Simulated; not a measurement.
# S2BaB2, PBE: a self-consistent calculation at fixed positions

Program: an electronic-structure code (development build), plane waves with its own PAW datasets. The cell is a known structure type with other elements put in, then strained and with its atoms displaced. It was generated, and needn't be a real material.

## Input

Lengths are in Å, energies in eV and positions fractional. Keys for the starting density, mixing and convergence are left out.

```yaml
crystal:
  lattice:
    - [-0.017184, 4.231377, 0.009304]
    - [4.127005, -0.017184, -0.039772]
    - [2.112054, 2.093728, -6.008483]
  atoms:
    - { symbol: S, position: [0.757527, 0.249358, 0.495309] }
    - { symbol: S, position: [0.243523, 0.74334, 0.500857] }
    - { symbol: Ba, position: [0.013588, 0.999423, 0.000488] }
    - { symbol: B, position: [0.324539, 0.312934, 0.364383] }
    - { symbol: B, position: [0.681676, 0.686145, 0.636232] }
kpoints:
  mp_grid: { grid: [5, 5, 3], shift: [0.5, 0.0, 0.0] }
magnetization:
  spin_polarized: false
scf:
  occupations: { method: fermi_dirac, width: 0.0162 }
  lower_state_search: "off"
hamiltonian:
  pseudopotentials: { kind: paw }
  xc: pbe
basis:
  ecutwfc: 420
```

## Result

- Free energy: -8063.6524 eV per cell, -1612.7305 eV per atom (its zero depends on the PAW datasets)
- Energy extrapolated to zero smearing: -8063.6512 eV per cell
- Valence electrons: 28
- k-points at the start of the run: 38
- Spin: not polarised

Electrons near each atom are the smooth valence density's integral over a sphere (radii in Å: S 1.32, Ba 1.40, B 1.15). The spheres may overlap, only waves up to 11 Å⁻¹ are summed, and the values aren't ionic charges.

| Atom | Electrons |
|---|---|
| S 1 | 5.37 |
| S 2 | 5.37 |
| Ba 3 | 7.29 |
| B 4 | 2.42 |
| B 5 | 2.41 |

Long-wave Fourier components of the smooth valence density, as its integral over the cell times exp(-iG·r), in electrons:

| h k l | d, Å | Re | Im |
|---|---|---|---|
| 0 0 1 | 5.992 | -5.75 | -0.13 |
| 1 0 0 | 3.995 | 3.66 | -0.41 |
| 1 0 1 | 3.985 | 3.28 | -0.43 |
| 0 1 1 | 3.925 | 3.27 | 0.00 |
| 0 1 0 | 3.879 | 3.24 | 0.01 |
| 0 0 2 | 2.996 | 7.95 | 0.11 |
| 1 -1 0 | 2.966 | 0.90 | -0.23 |
| 1 1 1 | 2.942 | 0.90 | -0.49 |
| 1 0 -1 | 2.911 | 5.18 | -0.29 |
| 1 0 2 | 2.899 | 5.43 | -0.34 |
| 0 1 2 | 2.898 | 5.55 | 0.00 |
| 0 1 -1 | 2.843 | 5.37 | 0.04 |
| 1 -1 -1 | 2.676 | 5.69 | -0.37 |
| 1 1 2 | 2.652 | 5.50 | -0.02 |

This state isn't known to be the ground state.
